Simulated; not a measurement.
# O8Rb4V2, PBE: a self-consistent calculation at fixed positions

Program: an electronic-structure code (development build), plane waves with its own PAW datasets. The cell is a slab in vacuum. It was generated, and needn't be a real material.

## Input

Lengths are in Å, energies in eV and positions fractional. Keys for the starting density, mixing and convergence are left out.

```yaml
crystal:
  lattice:
    - [7.23707, 0.0, 0.0]
    - [-2.670843, -5.530742, 0.0]
    - [0.0, 0.0, 22.18773693]
  atoms:
    - { symbol: O, position: [0.733409, 0.113481, 0.39232414] }
    - { symbol: O, position: [0.773103, 0.144917, 0.61266025] }
    - { symbol: Rb, position: [0.666242, 0.581395, 0.42238026] }
    - { symbol: Rb, position: [0.858395, 0.681324, 0.58224627] }
    - { symbol: O, position: [0.999477, 0.500529, 0.47625565] }
    - { symbol: O, position: [0.508116, 0.234705, 0.52708644] }
    - { symbol: O, position: [0.509667, 0.745825, 0.52474762] }
    - { symbol: O, position: [0.005118, 0.023008, 0.47699905] }
    - { symbol: O, position: [0.23395, 0.353862, 0.3830945] }
    - { symbol: O, position: [0.26251, 0.870683, 0.6169055] }
    - { symbol: V, position: [0.989084, 0.244314, 0.43079195], spin: 2.0 }
    - { symbol: V, position: [0.514611, 0.000556, 0.5708823], spin: -2.0 }
    - { symbol: Rb, position: [0.315528, 0.909854, 0.41229647] }
    - { symbol: Rb, position: [0.194884, 0.364809, 0.58284766] }
kpoints:
  mp_grid: { grid: [3, 3, 1], shift: [0.5, 0.5, 0.0] }
magnetization:
  spin_polarized: true
scf:
  occupations: { method: fermi_dirac }
hamiltonian:
  pseudopotentials: { kind: paw }
  xc: pbe
efield:
  axis: 3
  dipole_correction: true
basis:
  ecutwfc: 420
```

## Result

- Free energy: -23438.6084 eV per cell, -1674.1863 eV per atom (its zero depends on the PAW datasets)
- Energy extrapolated to zero smearing: -23438.4530 eV per cell
- Valence electrons: 110
- k-points at the start of the run: 5
- Spin: collinear
- Total spin moment of the cell: about 2.0 μB

Electrons near each atom are the smooth valence density's integral over a sphere (radii in Å: O 0.95, Rb 1.40, V 1.40). The spheres may overlap, only waves up to 11 Å⁻¹ are summed, and the values aren't ionic charges. The spin moments are the program's own, from other spheres that don't overlap.

| Atom | Electrons | Spin moment, μB |
|---|---|---|
| O 1 | 5.49 | 0.27 |
| O 2 | 5.45 | 0.36 |
| Rb 3 | 7.46 | 0.00 |
| Rb 4 | 7.46 | 0.00 |
| O 5 | 5.53 | 0.18 |
| O 6 | 5.57 | 0.11 |
| O 7 | 5.52 | 0.17 |
| O 8 | 5.58 | 0.10 |
| O 9 | 5.45 | 0.37 |
| O 10 | 5.45 | 0.36 |
| V 11 | 13.39 | -0.11 |
| V 12 | 13.21 | -0.13 |
| Rb 13 | 7.46 | 0.00 |
| Rb 14 | 7.47 | 0.00 |

Long-wave Fourier components of the smooth valence density, as its integral over the cell times exp(-iG·r), in electrons:

| h k l | d, Å | Re | Im |
|---|---|---|---|
| 0 0 1 | 22.188 | -95.6 | 0.46 |
| 0 0 2 | 11.094 | 58.8 | -0.61 |
| 0 0 3 | 7.396 | -14.7 | 0.38 |
| 1 0 0 | 6.517 | 0.90 | 0.67 |
| 1 0 1 | 6.253 | -1.07 | -7.43 |
| 1 0 -1 | 6.253 | -0.52 | 4.94 |
| 1 0 2 | 5.619 | 0.71 | 14.6 |
| 1 0 -2 | 5.619 | 0.39 | -9.74 |
| 1 -1 0 | 5.581 | -13.5 | 13.4 |
| 0 0 4 | 5.547 | -20.4 | 0.05 |
| 0 1 0 | 5.531 | 12.3 | -12.2 |
| 1 -1 1 | 5.412 | 16.6 | -18.2 |
| 1 -1 -1 | 5.412 | 5.44 | -4.34 |
| 0 1 1 | 5.367 | -16.9 | 15.5 |

This state isn't known to be the ground state.
